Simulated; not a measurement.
# TiCs2Cl6, PBE: a self-consistent calculation at fixed positions

Program: an electronic-structure code (development build), plane waves with its own PAW datasets. The cell is a known structure type with other elements put in, then strained and with its atoms displaced. It was generated, and needn't be a real material.

## Input

Lengths are in Å, energies in eV and positions fractional. Keys for the starting density, mixing and convergence are left out.

```yaml
crystal:
  lattice:
    - [0.048961, 5.171193, 5.377357]
    - [5.141141, 0.034316, 5.392001]
    - [5.045458, 5.090154, 0.129999]
  atoms:
    - { symbol: Ti, position: [0.985007, 0.00389, 0.997833] }
    - { symbol: Cs, position: [0.255464, 0.254304, 0.249612] }
    - { symbol: Cs, position: [0.721348, 0.765927, 0.780207] }
    - { symbol: Cl, position: [0.230119, 0.753964, 0.771348] }
    - { symbol: Cl, position: [0.78001, 0.224309, 0.768669] }
    - { symbol: Cl, position: [0.750459, 0.237456, 0.253897] }
    - { symbol: Cl, position: [0.236335, 0.763678, 0.206625] }
    - { symbol: Cl, position: [0.773692, 0.785707, 0.235406] }
    - { symbol: Cl, position: [0.224135, 0.218691, 0.755351] }
kpoints:
  mp_grid: { grid: [3, 3, 3], shift: [0.5, 0.0, 0.5] }
magnetization:
  spin_polarized: false
scf:
  occupations: { method: fermi_dirac }
  lower_state_search: "off"
hamiltonian:
  pseudopotentials: { kind: paw }
  xc: pbe
basis:
  ecutwfc: 420
```

## Result

- Free energy: -20334.6387 eV per cell, -2259.4043 eV per atom (its zero depends on the PAW datasets)
- Energy extrapolated to zero smearing: -20334.6387 eV per cell
- Valence electrons: 72
- k-points at the start of the run: 14
- Spin: not polarised

Electrons near each atom are the smooth valence density's integral over a sphere (radii in Å: Ti 1.40, Cs 1.40, Cl 1.28). The spheres may overlap, only waves up to 11 Å⁻¹ are summed, and the values aren't ionic charges.

| Atom | Electrons |
|---|---|
| Ti 1 | 11.06 |
| Cs 2 | 6.69 |
| Cs 3 | 6.69 |
| Cl 4 | 6.21 |
| Cl 5 | 6.26 |
| Cl 6 | 6.19 |
| Cl 7 | 6.23 |
| Cl 8 | 6.25 |
| Cl 9 | 6.22 |

Long-wave Fourier components of the smooth valence density, as the integral over the cell of the density times exp(-iG·r), in electrons:

| h k l | d, Å | Re | Im |
|---|---|---|---|
| 1 1 1 | 6.041 | 16.3 | 1.01 |
| 0 1 0 | 5.992 | 15.2 | -0.22 |
| 1 0 0 | 5.969 | 12.9 | 0.72 |
| 0 0 1 | 5.846 | 14.9 | 0.15 |
| 1 1 0 | 5.317 | 9.74 | 1.50 |
| 1 0 1 | 5.112 | 9.55 | 1.21 |
| 0 1 1 | 5.067 | 8.99 | 3.75 |
| 2 1 1 | 3.727 | 9.07 | 1.65 |
| 1 2 1 | 3.721 | 8.73 | -0.24 |
| 0 1 -1 | 3.645 | 8.32 | 1.58 |
| 1 0 -1 | 3.618 | 7.44 | -0.17 |
| 1 -1 0 | 3.616 | 7.67 | 2.71 |
| 1 1 2 | 3.582 | 7.82 | -0.71 |
| 2 2 1 | 3.223 | 4.19 | 1.23 |

This state isn't known to be the ground state.
